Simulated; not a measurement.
# HfSi2, r2SCAN: a self-consistent calculation at fixed positions

Program: an electronic-structure code (development build), plane waves with its own PAW datasets. The cell is a known structure type with other elements put in, then strained and with its atoms displaced. It was generated, and needn't be a real material.

## Input

Lengths are in Å, energies in eV and positions fractional. Keys for the starting density, mixing and convergence are left out.

```yaml
crystal:
  lattice:
    - [3.660211, -0.011752, -0.038253]
    - [-1.840283, 3.140767, 0.008009]
    - [-0.042395, -0.014227, 4.031053]
  atoms:
    - { symbol: Hf, position: [0.999216, 0.990381, 0.992948] }
    - { symbol: Si, position: [0.331845, 0.677094, 0.490853] }
    - { symbol: Si, position: [0.675877, 0.33837, 0.498529] }
kpoints:
  mp_grid: { grid: [6, 6, 5], shift: [0.0, 0.0, 0.0] }
magnetization:
  spin_polarized: false
scf:
  occupations: { method: methfessel_paxton, width: 0.0759 }
  lower_state_search: "off"
hamiltonian:
  pseudopotentials: { kind: paw }
  xc: r2scan
basis:
  ecutwfc: 500
```

## Result

- Free energy: -17010.3480 eV per cell, -5670.1160 eV per atom (its zero depends on the PAW datasets)
- Energy extrapolated to zero smearing: -17010.3480 eV per cell
- Valence electrons: 34
- k-points at the start of the run: 92
- Spin: not polarised

Electrons near each atom are the smooth valence density's integral over a sphere (radii in Å: Hf 1.40, Si 1.40). The spheres may overlap, only waves up to 11 Å⁻¹ are summed, and the values aren't ionic charges.

| Atom | Electrons |
|---|---|
| Hf 1 | 23.97 |
| Si 2 | 4.36 |
| Si 3 | 4.37 |

Long-wave Fourier components of the smooth valence density, as the integral over the cell of the density times exp(-iG·r), in electrons:

| h k l | d, Å | Re | Im |
|---|---|---|---|
| 0 0 1 | 4.030 | 16.3 | 0.77 |
| 1 -1 0 | 3.170 | 16.5 | -1.05 |
| 1 0 0 | 3.151 | 16.7 | 0.12 |
| 0 1 0 | 3.135 | 16.6 | 1.16 |
| 1 -1 -1 | 2.509 | 15.7 | -1.52 |
| 1 0 -1 | 2.509 | 15.7 | -0.63 |
| 0 1 -1 | 2.483 | 15.5 | 0.20 |
| 1 -1 1 | 2.474 | 15.6 | -0.13 |
| 0 1 1 | 2.466 | 15.4 | 1.55 |
| 1 0 1 | 2.457 | 15.3 | 0.74 |
| 0 0 2 | 2.015 | 12.3 | 1.09 |
| 2 -1 0 | 1.830 | 10.6 | -0.55 |
| 1 -2 0 | 1.820 | 10.4 | -1.25 |
| 1 1 0 | 1.810 | 10.3 | 0.71 |

This state isn't known to be the ground state.
